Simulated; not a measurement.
# Li4Re2Si2O8, r2SCAN: a self-consistent calculation at fixed positions

Program: an electronic-structure code (development build), plane waves with its own PAW datasets. The cell is a known structure type with other elements put in, at an estimated volume. It was generated, and needn't be a real material.

## Input

Lengths are in Å, energies in eV and positions fractional. Keys for the starting density, mixing and convergence are left out.

```yaml
crystal:
  lattice:
    - [6.338306, 0.0, 0.0]
    - [0.0, 5.388961, 0.0]
    - [0.0, 0.0, 4.98818]
  atoms:
    - { symbol: Li, position: [0.7503, 0.8312, 0.995] }
    - { symbol: Li, position: [0.7497, 0.1688, 0.495] }
    - { symbol: Li, position: [0.2497, 0.8312, 0.995] }
    - { symbol: Li, position: [0.2503, 0.1688, 0.495] }
    - { symbol: Re, position: [0.5, 0.33172, 0.9968] }
    - { symbol: Re, position: [0.0, 0.66828, 0.4968] }
    - { symbol: Si, position: [0.0, 0.3209, 0.9851] }
    - { symbol: Si, position: [0.5, 0.6791, 0.4851] }
    - { symbol: O, position: [0.5, 0.6868, 0.1569] }
    - { symbol: O, position: [0.0, 0.3132, 0.6569] }
    - { symbol: O, position: [0.5, 0.3867, 0.5804] }
    - { symbol: O, position: [0.0, 0.6133, 0.0804] }
    - { symbol: O, position: [0.7887, 0.1799, 0.0979] }
    - { symbol: O, position: [0.7113, 0.8201, 0.5979] }
    - { symbol: O, position: [0.2113, 0.1799, 0.0979] }
    - { symbol: O, position: [0.2887, 0.8201, 0.5979] }
kpoints:
  mp_grid: { grid: [3, 4, 4], shift: [0.5, 0.5, 0.5] }
magnetization:
  spin_polarized: false
scf:
  occupations: { method: fermi_dirac }
  lower_state_search: "off"
hamiltonian:
  pseudopotentials: { kind: paw }
  xc: r2scan
basis:
  ecutwfc: 500
```

## Result

- Free energy: -28413.6742 eV per cell, -1775.8546 eV per atom (its zero depends on the PAW datasets)
- Energy extrapolated to zero smearing: -28413.5393 eV per cell
- Valence electrons: 98
- k-points at the start of the run: 8
- Spin: not polarised

Electrons near each atom are the smooth valence density's integral over a sphere (radii in Å: Li 1.40, Re 1.40, Si 1.40, O 0.95). The spheres may overlap, only waves up to 11 Å⁻¹ are summed, and the values aren't ionic charges.

| Atom | Electrons |
|---|---|
| Li 1 | 3.60 |
| Li 2 | 3.60 |
| Li 3 | 3.60 |
| Li 4 | 3.60 |
| Re 5 | 13.74 |
| Re 6 | 13.74 |
| Si 7 | 7.12 |
| Si 8 | 7.12 |
| O 9 | 5.89 |
| O 10 | 5.89 |
| O 11 | 5.86 |
| O 12 | 5.86 |
| O 13 | 5.89 |
| O 14 | 5.89 |
| O 15 | 5.89 |
| O 16 | 5.89 |

Long-wave Fourier components of the smooth valence density, as its integral over the cell times exp(-iG·r), in electrons:

| h k l | d, Å | Re | Im |
|---|---|---|---|
| 0 1 0 | 5.389 | -12.6 | 0.00 |
| 1 1 0 | 4.106 | 0.00 | 7.85 |
| 1 -1 0 | 4.106 | 0.00 | -7.85 |
| 1 0 1 | 3.920 | -9.97 | 0.66 |
| 1 0 -1 | 3.920 | -9.97 | -0.66 |
| 0 1 1 | 3.661 | 0.80 | -16.4 |
| 0 1 -1 | 3.661 | -0.80 | -16.4 |
| 1 1 1 | 3.170 | 5.06 | -0.50 |
| 1 1 -1 | 3.170 | 5.06 | 0.50 |
| 1 -1 1 | 3.170 | 5.06 | -0.50 |
| 1 -1 -1 | 3.170 | 5.06 | 0.50 |
| 2 0 0 | 3.169 | 13.9 | 0.00 |
| 2 1 0 | 2.732 | -27.7 | 0.00 |
| 2 -1 0 | 2.732 | -27.7 | 0.00 |

This state isn't known to be the ground state.
